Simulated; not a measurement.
# Er2N2Os2, PBEsol: a self-consistent calculation at fixed positions

Program: an electronic-structure code (development build), plane waves with its own PAW datasets. The cell is a known structure type with other elements put in, at an estimated volume. It was generated, and needn't be a real material.

## Input

Lengths are in Å, energies in eV and positions fractional. Keys for the starting density, mixing and convergence are left out.

```yaml
crystal:
  lattice:
    - [1.740374, 3.014414, 0.0]
    - [-1.740374, 3.014414, 0.0]
    - [0.0, -2.00961, 8.908809]
  atoms:
    - { symbol: Er, position: [0.3868, 0.3868, 0.1604] }
    - { symbol: Er, position: [0.6132, 0.6132, 0.8396] }
    - { symbol: "N", position: [0.2039, 0.2039, 0.6117] }
    - { symbol: "N", position: [0.7961, 0.7961, 0.3883] }
    - { symbol: Os, position: [0.1194, 0.1194, 0.3582] }
    - { symbol: Os, position: [0.8806, 0.8806, 0.6418] }
kpoints:
  mp_grid: { grid: [6, 6, 2], shift: [0.5, 0.5, 0.0] }
magnetization:
  spin_polarized: false
scf:
  occupations: { method: fermi_dirac }
  lower_state_search: "off"
hamiltonian:
  pseudopotentials: { kind: paw }
  xc: pbesol
basis:
  ecutwfc: 420
```

## Result

- Free energy: -47200.9971 eV per cell, -7866.8329 eV per atom (its zero depends on the PAW datasets)
- Energy extrapolated to zero smearing: -47200.5111 eV per cell
- Valence electrons: 86
- k-points at the start of the run: 24
- Spin: not polarised

Electrons near each atom are the smooth valence density's integral over a sphere (radii in Å: Er 1.40, N 1.02, Os 1.40). The spheres may overlap, only waves up to 11 Å⁻¹ are summed, and the values aren't ionic charges.

| Atom | Electrons |
|---|---|
| Er 1 | 20.37 |
| Er 2 | 20.37 |
| N 3 | 4.98 |
| N 4 | 4.98 |
| Os 5 | 15.36 |
| Os 6 | 15.36 |

Long-wave Fourier components of the smooth valence density, as its integral over the cell times exp(-iG·r), in electrons:

| h k l | d, Å | Re | Im |
|---|---|---|---|
| 0 0 1 | 8.909 | -3.84 | 0.00 |
| 0 0 2 | 4.454 | -19.3 | 0.00 |
| 0 1 0 | 2.995 | -6.70 | 0.00 |
| 1 0 0 | 2.995 | -6.70 | 0.00 |
| 1 1 -1 | 2.995 | -6.70 | 0.00 |
| 0 0 3 | 2.970 | -9.62 | 0.00 |
| 0 1 -1 | 2.941 | 0.24 | 0.00 |
| 1 0 -1 | 2.941 | 0.24 | 0.00 |
| 1 1 0 | 2.941 | 0.24 | 0.00 |
| 0 1 1 | 2.748 | -40.2 | 0.00 |
| 1 0 1 | 2.748 | -40.2 | 0.00 |
| 1 1 -2 | 2.748 | -40.2 | 0.00 |
| 0 1 -2 | 2.626 | 17.2 | 0.00 |
| 1 0 -2 | 2.626 | 17.2 | 0.00 |

This state isn't known to be the ground state.
